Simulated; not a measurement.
# Fe2Cl2Os6N6, a composed functional: a self-consistent calculation at fixed positions

Program: an electronic-structure code (development build), plane waves with its own PAW datasets. The cell is disordered. It was generated, and needn't be a real material.

## Input

Lengths are in Å, energies in eV and positions fractional. Keys for the starting density, mixing and convergence are left out.

```yaml
crystal:
  lattice:
    - [6.373191, -0.123856, 0.019523]
    - [1.740852, 7.132034, 0.468554]
    - [0.254393, 0.191707, 7.50622]
  atoms:
    - { symbol: Fe, position: [0.412429, 0.649705, 0.388243] }
    - { symbol: Fe, position: [0.866027, 0.42397, 0.399833] }
    - { symbol: Cl, position: [0.524832, 0.334588, 0.074723] }
    - { symbol: Cl, position: [0.437502, 0.996261, 0.501643] }
    - { symbol: Os, position: [0.773022, 0.988451, 0.24682] }
    - { symbol: Os, position: [0.088541, 0.645358, 0.09902] }
    - { symbol: Os, position: [0.006687, 0.260695, 0.003878] }
    - { symbol: Os, position: [0.492779, 0.29783, 0.697519] }
    - { symbol: Os, position: [0.051846, 0.659093, 0.676878] }
    - { symbol: Os, position: [0.416697, 0.847677, 0.868104] }
    - { symbol: "N", position: [0.273856, 0.34197, 0.318641] }
    - { symbol: "N", position: [0.657483, 0.60052, 0.663518] }
    - { symbol: "N", position: [0.069887, 0.074691, 0.442196] }
    - { symbol: "N", position: [0.256413, 0.960595, 0.183754] }
    - { symbol: "N", position: [0.098721, 0.235285, 0.660096] }
    - { symbol: "N", position: [0.807886, 0.007803, 0.611868] }
kpoints:
  mp_grid: { grid: [3, 3, 3], shift: [0.5, 0.5, 0.5] }
magnetization:
  spin_polarized: false
scf:
  occupations: { method: fermi_dirac, width: 0.0876 }
  lower_state_search: "off"
hamiltonian:
  pseudopotentials: { kind: paw }
  xc: { exchange: { rpbe: 0.34, pbe: 0.66 }, correlation: lda }
basis:
  ecutwfc: 420
```

## Result

- Free energy: -82379.4988 eV per cell, -5148.7187 eV per atom (its zero depends on the PAW datasets)
- Energy extrapolated to zero smearing: -82379.0193 eV per cell
- Valence electrons: 172
- k-points at the start of the run: 14
- Spin: not polarised

Electrons near each atom are the smooth valence density's integral over a sphere (radii in Å: Fe 1.40, Cl 1.28, Os 1.40, N 1.02). The spheres may overlap, only waves up to 11 Å⁻¹ are summed, and the values aren't ionic charges.

| Atom | Electrons |
|---|---|
| Fe 1 | 14.84 |
| Fe 2 | 14.82 |
| Cl 3 | 6.05 |
| Cl 4 | 6.08 |
| Os 5 | 14.09 |
| Os 6 | 14.10 |
| Os 7 | 14.05 |
| Os 8 | 14.05 |
| Os 9 | 14.05 |
| Os 10 | 14.06 |
| N 11 | 4.22 |
| N 12 | 4.30 |
| N 13 | 4.21 |
| N 14 | 4.24 |
| N 15 | 4.23 |
| N 16 | 4.22 |

Long-wave Fourier components of the smooth valence density, as its integral over the cell times exp(-iG·r), in electrons:

| h k l | d, Å | Re | Im |
|---|---|---|---|
| 0 0 1 | 7.477 | -12.0 | -6.37 |
| 0 1 0 | 7.150 | -10.7 | 1.23 |
| 1 0 0 | 6.220 | 6.95 | -9.85 |
| 0 1 1 | 5.419 | 8.76 | -2.85 |
| 1 1 0 | 5.292 | 4.80 | -0.59 |
| 0 1 -1 | 4.948 | 7.51 | 0.55 |
| 1 0 1 | 4.820 | 16.4 | -21.5 |
| 1 0 -1 | 4.745 | 2.11 | 1.99 |
| 1 1 1 | 4.494 | -4.08 | -5.64 |
| 1 -1 0 | 4.260 | -24.3 | 11.2 |
| 1 1 -1 | 4.164 | -1.42 | 10.0 |
| 1 -1 -1 | 3.772 | -27.0 | 3.20 |
| 0 0 2 | 3.739 | -4.63 | -2.98 |
| 1 -1 1 | 3.635 | 11.1 | 3.38 |

This state isn't known to be the ground state.
